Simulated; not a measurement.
# La2Li2Mg4, HSE06: a self-consistent calculation at fixed positions

Program: an electronic-structure code (development build), plane waves with its own PAW datasets. The cell is a known structure type with other elements put in, at an estimated volume. It was generated, and needn't be a real material.

## Input

Lengths are in Å, energies in eV and positions fractional. Keys for the starting density, mixing and convergence are left out.

```yaml
crystal:
  lattice:
    - [4.247113, 0.0, 0.0]
    - [2.123556, -5.176502, 0.0]
    - [0.0, 0.0, -8.400573]
  atoms:
    - { symbol: La, position: [0.44029, 0.11942, 0.75] }
    - { symbol: La, position: [0.55971, 0.88058, 0.25] }
    - { symbol: Li, position: [0.72661, 0.54678, 0.75] }
    - { symbol: Li, position: [0.27339, 0.45322, 0.25] }
    - { symbol: Mg, position: [0.1543, 0.6914, 0.9448] }
    - { symbol: Mg, position: [0.8457, 0.3086, 0.4448] }
    - { symbol: Mg, position: [0.8457, 0.3086, 0.0552] }
    - { symbol: Mg, position: [0.1543, 0.6914, 0.5552] }
kpoints:
  mp_grid: { grid: [3, 2, 1], shift: [0, 0, 0] }
magnetization:
  spin_polarized: false
scf:
  occupations: { method: gaussian, width: 0.0934 }
hamiltonian:
  pseudopotentials: { kind: paw }
  xc: hse06
basis:
  ecutwfc: 420
```

## Result

The hybrid ran on the mesh above. Its free energy and density were then corrected to a 5×4×2 mesh, by adding the change that a PBE run showed between the two meshes.

- Free energy: -20614.9229 eV per cell, -2576.8654 eV per atom (its zero depends on the PAW datasets)
- Valence electrons: 68
- k-points at the start of the run: 4
- Spin: not polarised

Electrons near each atom are the smooth valence density's integral over a sphere (radii in Å: La 1.40, Li 1.40, Mg 1.40). The spheres may overlap, only waves up to 11 Å⁻¹ are summed, and the values aren't ionic charges.

| Atom | Electrons |
|---|---|
| La 1 | 8.16 |
| La 2 | 8.16 |
| Li 3 | 2.91 |
| Li 4 | 2.91 |
| Mg 5 | 8.98 |
| Mg 6 | 8.98 |
| Mg 7 | 8.98 |
| Mg 8 | 8.98 |

Long-wave Fourier components of the smooth valence density, as its integral over the cell times exp(-iG·r), in electrons:

| h k l | d, Å | Re | Im |
|---|---|---|---|
| 0 1 0 | 5.176 | -6.24 | 0.00 |
| 0 1 1 | 4.407 | -2.90 | 0.00 |
| 0 1 -1 | 4.407 | 2.90 | 0.00 |
| 0 0 2 | 4.200 | 8.21 | 0.00 |
| 1 0 0 | 3.929 | 6.69 | 0.00 |
| 1 1 0 | 3.929 | 6.69 | 0.00 |
| 1 0 1 | 3.559 | 8.24 | 0.00 |
| 1 0 -1 | 3.559 | -8.24 | 0.00 |
| 1 1 1 | 3.559 | -8.24 | 0.00 |
| 1 1 -1 | 3.559 | 8.24 | 0.00 |
| 0 1 2 | 3.262 | -10.9 | 0.00 |
| 0 1 -2 | 3.262 | -10.9 | 0.00 |
| 1 0 2 | 2.869 | 19.2 | 0.00 |
| 1 0 -2 | 2.869 | 19.2 | 0.00 |

This state isn't known to be the ground state.
